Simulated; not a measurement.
# As2Ho, HSE06: a self-consistent calculation at fixed positions

Program: an electronic-structure code (development build), plane waves with its own PAW datasets. The cell is a known structure type with other elements put in, at an estimated volume. It was generated, and needn't be a real material.

## Input

Lengths are in Å, energies in eV and positions fractional. Keys for the starting density, mixing and convergence are left out.

```yaml
crystal:
  lattice:
    - [1.566679, 2.713452, 0.0]
    - [1.566679, -2.713452, 0.0]
    - [0.0, 0.0, -7.348346]
  atoms:
    - { symbol: As, position: [0.5, 0.0, 0.66] }
    - { symbol: As, position: [0.0, 0.5, 0.34] }
    - { symbol: Ho, position: [0.0, 0.0, 0.0] }
kpoints:
  mp_grid: { grid: [4, 4, 1], shift: [0, 0, 0] }
magnetization:
  spin_polarized: false
scf:
  occupations: { method: gaussian, width: 0.051 }
hamiltonian:
  pseudopotentials: { kind: paw }
  xc: hse06
basis:
  ecutwfc: 420
```

## Result

The hybrid ran on the mesh above. Its free energy and density were then corrected to a 7×7×3 mesh, by adding the change that a PBE run showed between the two meshes.

- Free energy: -21029.0774 eV per cell, -7009.6925 eV per atom (its zero depends on the PAW datasets)
- Valence electrons: 51
- k-points at the start of the run: 7
- Spin: not polarised

Electrons near each atom are the smooth valence density's integral over a sphere (radii in Å: As 1.40, Ho 1.40). The spheres may overlap, only waves up to 11 Å⁻¹ are summed, and the values aren't ionic charges.

| Atom | Electrons |
|---|---|
| As 1 | 13.83 |
| As 2 | 13.83 |
| Ho 3 | 19.08 |

Long-wave Fourier components of the smooth valence density, as its integral over the cell times exp(-iG·r), in electrons:

| h k l | d, Å | Re | Im |
|---|---|---|---|
| 0 0 1 | 7.348 | 4.31 | 0.00 |
| 0 0 2 | 3.674 | 5.60 | 0.00 |
| 0 1 0 | 2.713 | 12.6 | 0.00 |
| 1 0 0 | 2.713 | 12.6 | 0.00 |
| 1 -1 0 | 2.713 | -6.13 | 0.00 |
| 0 1 1 | 2.546 | 11.8 | 15.0 |
| 0 1 -1 | 2.546 | 11.8 | -15.0 |
| 1 0 1 | 2.546 | 11.8 | -15.0 |
| 1 0 -1 | 2.546 | 11.8 | 15.0 |
| 1 -1 1 | 2.546 | 21.3 | 0.00 |
| 1 -1 -1 | 2.546 | 21.3 | 0.00 |
| 0 0 3 | 2.449 | 28.4 | 0.00 |
| 0 1 2 | 2.183 | 10.3 | -14.0 |
| 0 1 -2 | 2.183 | 10.3 | 14.0 |

A later search on this cell and these settings reached a lower state, so the state above isn't the ground state.
